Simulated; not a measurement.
# Er3Dy, PBE: a self-consistent calculation at fixed positions

Program: an electronic-structure code (development build), plane waves with its own PAW datasets. The cell is a crystal's, with a point defect. It was generated, and needn't be a real material.

## Input

Lengths are in Å, energies in eV and positions fractional. Keys for the starting density, mixing and convergence are left out.

```yaml
crystal:
  lattice:
    - [5.412955, 3.123759, 0.000486]
    - [-1.804368, 3.123846, 0.000365]
    - [9.5e-05, 0.000717, 5.66435]
  atoms:
    - { symbol: Er, position: [0.165991, 0.48023, 0.249554] }
    - { symbol: Er, position: [0.67594, 0.036544, 0.244795] }
    - { symbol: Dy, position: [0.329089, 0.998011, 0.719275] }
    - { symbol: Er, position: [0.828975, 0.479496, 0.750795] }
kpoints:
  mp_grid: { grid: [3, 5, 3], shift: [0.0, 0.0, 0.0] }
magnetization:
  spin_polarized: false
scf:
  occupations: { method: fermi_dirac }
  lower_state_search: "off"
hamiltonian:
  pseudopotentials: { kind: paw }
  xc: pbe
basis:
  ecutwfc: 420
```

## Result

- Free energy: -46860.2740 eV per cell, -11715.0685 eV per atom (its zero depends on the PAW datasets)
- Energy extrapolated to zero smearing: -46859.0860 eV per cell
- Valence electrons: 86
- k-points at the start of the run: 23
- Spin: not polarised

Electrons near each atom are the smooth valence density's integral over a sphere (radii in Å: Er 1.40, Dy 1.40). The spheres may overlap, only waves up to 11 Å⁻¹ are summed, and the values aren't ionic charges.

| Atom | Electrons |
|---|---|
| Er 1 | 20.01 |
| Er 2 | 20.01 |
| Dy 3 | 17.91 |
| Er 4 | 20.01 |

Long-wave Fourier components of the smooth valence density, as its integral over the cell times exp(-iG·r), in electrons:

| h k l | d, Å | Re | Im |
|---|---|---|---|
| 1 0 0 | 6.250 | 2.02 | 2.34 |
| 0 0 1 | 5.664 | -2.54 | -2.30 |
| 1 0 1 | 4.197 | -0.26 | 3.25 |
| 1 0 -1 | 4.197 | 2.70 | 3.03 |
| 0 1 0 | 3.607 | -2.11 | -7.55 |
| 1 -1 0 | 3.125 | -30.4 | 1.72 |
| 2 0 0 | 3.125 | -31.4 | -1.54 |
| 1 1 0 | 3.124 | -23.8 | 0.92 |
| 0 1 1 | 3.043 | -5.51 | -1.88 |
| 0 1 -1 | 3.042 | 1.32 | 1.57 |
| 0 0 2 | 2.832 | -53.1 | -5.42 |
| 2 0 1 | 2.736 | -43.1 | -1.16 |
| 1 -1 -1 | 2.736 | -43.5 | 1.86 |
| 1 -1 1 | 2.736 | 45.1 | 2.76 |

This state isn't known to be the ground state.
